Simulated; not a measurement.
# NiNMn3, PBE: a self-consistent calculation at fixed positions

Program: an electronic-structure code (development build), plane waves with its own PAW datasets. The cell is a known structure type with other elements put in, then strained and with its atoms displaced. It was generated, and needn't be a real material.

## Input

Lengths are in Å, energies in eV and positions fractional. Keys for the starting density, mixing and convergence are left out.

```yaml
crystal:
  lattice:
    - [3.827793, 0.004605, 0.012285]
    - [0.004605, 3.815287, 0.019809]
    - [0.012285, 0.019809, 3.82338]
  atoms:
    - { symbol: Ni, position: [0.999104, 0.01245, 0.004982], spin: 2, spin_axis: [1.0, 0.0, 0.0] }
    - { symbol: "N", position: [0.571255, 0.486092, 0.505013] }
    - { symbol: Mn, position: [0.011852, 0.54535, 0.489903], spin: 4.5, spin_axis: [-0.5, 0.86602, 0.0] }
    - { symbol: Mn, position: [0.450167, 0.973791, 0.480117], spin: 4.5, spin_axis: [-0.49999, -0.86603, 0.0] }
    - { symbol: Mn, position: [0.512624, 0.496784, 0.020143], spin: 4.5, spin_axis: [1.0, 1.0e-05, 0.0] }
kpoints:
  mp_grid: { grid: [5, 5, 5], shift: [0.5, 0.0, 0.5] }
magnetization:
  noncollinear: true
  spin_orbit: false
scf:
  occupations: { method: fermi_dirac, width: 0.0457 }
hamiltonian:
  pseudopotentials: { kind: paw }
  xc: pbe
basis:
  ecutwfc: 420
```

## Result

- Free energy: -17920.5683 eV per cell, -3584.1137 eV per atom (its zero depends on the PAW datasets)
- Energy extrapolated to zero smearing: -17920.5537 eV per cell
- Valence electrons: 68
- k-points at the start of the run: 63
- Spin: spinor wavefunctions
- Total spin moment of the cell: about (0.5, 0.1, 0.0) μB

Electrons near each atom are the smooth valence density's integral over a sphere (radii in Å: Ni 1.38, N 1.02, Mn 1.40). The spheres may overlap, only waves up to 11 Å⁻¹ are summed, and the values aren't ionic charges. The spin moments are the program's own, under a smooth weight round each atom that overlaps its neighbours', so an atom can show some of a neighbour's spin and they needn't add up to the total.

| Atom | Electrons | Spin moment (x, y, z), μB |
|---|---|---|
| Ni 1 | 17.66 | 0.06, 0.00, 0.00 |
| N 2 | 5.34 | 0.02, 0.09, 0.00 |
| Mn 3 | 15.41 | -0.91, 1.97, 0.00 |
| Mn 4 | 15.06 | -1.14, -2.06, 0.00 |
| Mn 5 | 15.10 | 2.42, 0.16, 0.00 |

Long-wave Fourier components of the smooth valence density, as the integral over the cell of the density times exp(-iG·r), in electrons:

| h k l | d, Å | Re | Im |
|---|---|---|---|
| 1 0 0 | 3.828 | 0.37 | -1.83 |
| 0 0 1 | 3.823 | -0.58 | -4.09 |
| 0 1 0 | 3.815 | -0.31 | 3.53 |
| 0 1 1 | 2.715 | 6.40 | -5.14 |
| 1 0 1 | 2.714 | 5.17 | 4.45 |
| 1 1 0 | 2.705 | 7.73 | -3.69 |
| 1 -1 0 | 2.699 | 5.99 | -4.96 |
| 1 0 -1 | 2.696 | 5.88 | 1.89 |
| 0 1 -1 | 2.687 | 5.71 | -5.37 |
| 1 1 1 | 2.221 | 31.8 | 0.54 |
| 1 -1 -1 | 2.208 | 33.6 | 4.12 |
| 1 -1 1 | 2.202 | 33.0 | 4.51 |
| 1 1 -1 | 2.196 | 32.2 | 0.38 |
| 2 0 0 | 1.914 | 31.1 | 0.56 |

This state isn't known to be the ground state.
